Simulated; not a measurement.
# Se2Rb4Cl12, BLYP: a self-consistent calculation at fixed positions

Program: an electronic-structure code (development build), plane waves with its own PAW datasets. The cell is strained, with displaced atoms. It was generated, and needn't be a real material.

## Input

Lengths are in Å, energies in eV and positions fractional. Keys for the starting density, mixing and convergence are left out.

```yaml
crystal:
  lattice:
    - [-10.097342, 5.089768, 4.880531]
    - [5.060257, -0.067768, 4.97147]
    - [4.928264, 4.784729, 0.064225]
  atoms:
    - { symbol: Se, position: [0.990236, 0.983221, 0.017281] }
    - { symbol: Se, position: [0.508236, 0.486478, 0.524807] }
    - { symbol: Rb, position: [0.13855, 0.379755, 0.378835] }
    - { symbol: Rb, position: [0.618072, 0.896211, 0.881823] }
    - { symbol: Rb, position: [0.379395, 0.117074, 0.108613] }
    - { symbol: Rb, position: [0.874155, 0.65026, 0.60887] }
    - { symbol: Cl, position: [0.39512, 0.616552, 0.609204] }
    - { symbol: Cl, position: [0.880309, 0.077124, 0.149718] }
    - { symbol: Cl, position: [0.124433, 0.892538, 0.364676] }
    - { symbol: Cl, position: [0.608675, 0.340275, 0.896459] }
    - { symbol: Cl, position: [0.127778, 0.879185, 0.862112] }
    - { symbol: Cl, position: [0.644887, 0.402802, 0.393055] }
    - { symbol: Cl, position: [0.372549, 0.591918, 0.143296] }
    - { symbol: Cl, position: [0.898785, 0.143661, 0.620075] }
    - { symbol: Cl, position: [0.12147, 0.333229, 0.87277] }
    - { symbol: Cl, position: [0.633945, 0.864611, 0.397495] }
    - { symbol: Cl, position: [0.393129, 0.151666, 0.59909] }
    - { symbol: Cl, position: [0.875708, 0.633871, 0.149136] }
kpoints:
  mp_grid: { grid: [2, 3, 3], shift: [0.0, 0.5, 0.0] }
magnetization:
  spin_polarized: false
scf:
  occupations: { method: cold, width: 0.1283 }
  lower_state_search: "off"
hamiltonian:
  pseudopotentials: { kind: paw }
  xc: blyp
basis:
  ecutwfc: 420
```

## Result

- Free energy: -37111.8447 eV per cell, -2061.7692 eV per atom (its zero depends on the PAW datasets)
- Energy extrapolated to zero smearing: -37111.8447 eV per cell
- Valence electrons: 152
- k-points at the start of the run: 10
- Spin: not polarised

Electrons near each atom are the smooth valence density's integral over a sphere (radii in Å: Se 1.40, Rb 1.40, Cl 1.28). The spheres may overlap, only waves up to 11 Å⁻¹ are summed, and the values aren't ionic charges.

| Atom | Electrons |
|---|---|
| Se 1 | 14.99 |
| Se 2 | 15.05 |
| Rb 3 | 7.45 |
| Rb 4 | 7.45 |
| Rb 5 | 7.45 |
| Rb 6 | 7.46 |
| Cl 7 | 6.27 |
| Cl 8 | 6.25 |
| Cl 9 | 6.21 |
| Cl 10 | 6.23 |
| Cl 11 | 6.17 |
| Cl 12 | 6.21 |
| Cl 13 | 6.19 |
| Cl 14 | 6.20 |
| Cl 15 | 6.22 |
| Cl 16 | 6.20 |
| Cl 17 | 6.26 |
| Cl 18 | 6.24 |

Long-wave Fourier components of the smooth valence density, as the integral over the cell of the density times exp(-iG·r), in electrons:

| h k l | d, Å | Re | Im |
|---|---|---|---|
| 1 0 0 | 11.538 | -0.61 | 1.68 |
| 1 -1 -1 | 5.996 | -2.05 | 1.51 |
| 0 1 0 | 5.979 | 2.39 | -1.11 |
| 0 0 1 | 5.818 | -3.41 | -1.69 |
| 1 -1 0 | 5.787 | 34.8 | -3.16 |
| 2 0 0 | 5.769 | 31.3 | -0.18 |
| 0 1 1 | 5.684 | 35.5 | -0.87 |
| 1 0 -1 | 5.587 | 25.5 | 2.85 |
| 2 -1 -1 | 5.018 | 23.1 | 2.67 |
| 1 1 0 | 4.932 | 22.0 | 5.17 |
| 1 0 1 | 4.875 | 22.0 | -6.43 |
| 2 -1 0 | 4.624 | 4.60 | 1.94 |
| 1 1 1 | 4.513 | 0.90 | 4.58 |
| 2 0 -1 | 4.492 | -2.99 | -4.55 |

This state isn't known to be the ground state.
